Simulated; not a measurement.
# Pd2H8Rb4, r2SCAN: a self-consistent calculation at fixed positions

Program: an electronic-structure code (development build), plane waves with its own PAW datasets. The cell is strained, with displaced atoms. It was generated, and needn't be a real material.

## Input

Lengths are in Å, energies in eV and positions fractional. Keys for the starting density, mixing and convergence are left out.

```yaml
crystal:
  lattice:
    - [6.005967, 0.060595, 0.013029]
    - [0.060595, 5.877446, -0.002349]
    - [0.018994, -0.003424, 8.699971]
  atoms:
    - { symbol: Pd, position: [0.989153, 0.011028, 0.992912] }
    - { symbol: Pd, position: [0.48754, 0.505765, 0.5218] }
    - { symbol: H, position: [0.168049, 0.204242, 0.997214] }
    - { symbol: H, position: [0.271798, 0.711221, 0.495772] }
    - { symbol: H, position: [0.820071, 0.768756, 0.01198] }
    - { symbol: H, position: [0.710165, 0.294209, 0.503052] }
    - { symbol: H, position: [0.956133, 0.029392, 0.210774] }
    - { symbol: H, position: [0.512229, 0.495976, 0.691128] }
    - { symbol: H, position: [0.505896, 0.519184, 0.300843] }
    - { symbol: H, position: [0.002569, 0.007995, 0.797685] }
    - { symbol: Rb, position: [0.976803, 0.499393, 0.270183] }
    - { symbol: Rb, position: [0.980861, 0.520878, 0.766041] }
    - { symbol: Rb, position: [0.514751, 0.973141, 0.243415] }
    - { symbol: Rb, position: [0.456344, 0.04484, 0.74276] }
kpoints:
  mp_grid: { grid: [3, 3, 2], shift: [0.5, 0.0, 0.0] }
magnetization:
  spin_polarized: false
scf:
  occupations: { method: gaussian, width: 0.0183 }
  lower_state_search: "off"
hamiltonian:
  pseudopotentials: { kind: paw }
  xc: r2scan
basis:
  ecutwfc: 500
```

## Result

- Free energy: -27214.4854 eV per cell, -1943.8918 eV per atom (its zero depends on the PAW datasets)
- Energy extrapolated to zero smearing: -27214.4854 eV per cell
- Valence electrons: 80
- k-points at the start of the run: 10
- Spin: not polarised

Electrons near each atom are the smooth valence density's integral over a sphere (radii in Å: Pd 1.40, H 0.66, Rb 1.40). The spheres may overlap, only waves up to 11 Å⁻¹ are summed, and the values aren't ionic charges.

| Atom | Electrons |
|---|---|
| Pd 1 | 17.50 |
| Pd 2 | 17.52 |
| H 3 | 0.71 |
| H 4 | 0.63 |
| H 5 | 0.65 |
| H 6 | 0.62 |
| H 7 | 0.61 |
| H 8 | 0.78 |
| H 9 | 0.62 |
| H 10 | 0.66 |
| Rb 11 | 7.46 |
| Rb 12 | 7.47 |
| Rb 13 | 7.46 |
| Rb 14 | 7.46 |

Long-wave Fourier components of the smooth valence density, as its integral over the cell times exp(-iG·r), in electrons:

| h k l | d, Å | Re | Im |
|---|---|---|---|
| 0 0 1 | 8.700 | -0.23 | 2.99 |
| 1 0 0 | 6.005 | 0.72 | 0.85 |
| 0 1 0 | 5.877 | -0.49 | -0.47 |
| 1 0 1 | 4.952 | 35.4 | 1.29 |
| 1 0 -1 | 4.932 | 29.6 | 3.49 |
| 0 1 -1 | 4.872 | 30.3 | 0.07 |
| 0 1 1 | 4.868 | 34.4 | -2.91 |
| 0 0 2 | 4.350 | 5.51 | -1.10 |
| 1 1 0 | 4.244 | 9.45 | -0.90 |
| 1 -1 0 | 4.158 | 10.1 | 0.01 |
| 1 1 1 | 3.818 | -4.31 | 1.67 |
| 1 1 -1 | 3.810 | -1.72 | -3.06 |
| 1 -1 1 | 3.757 | 8.28 | 3.73 |
| 1 -1 -1 | 3.746 | -1.51 | -2.48 |

This state isn't known to be the ground state.
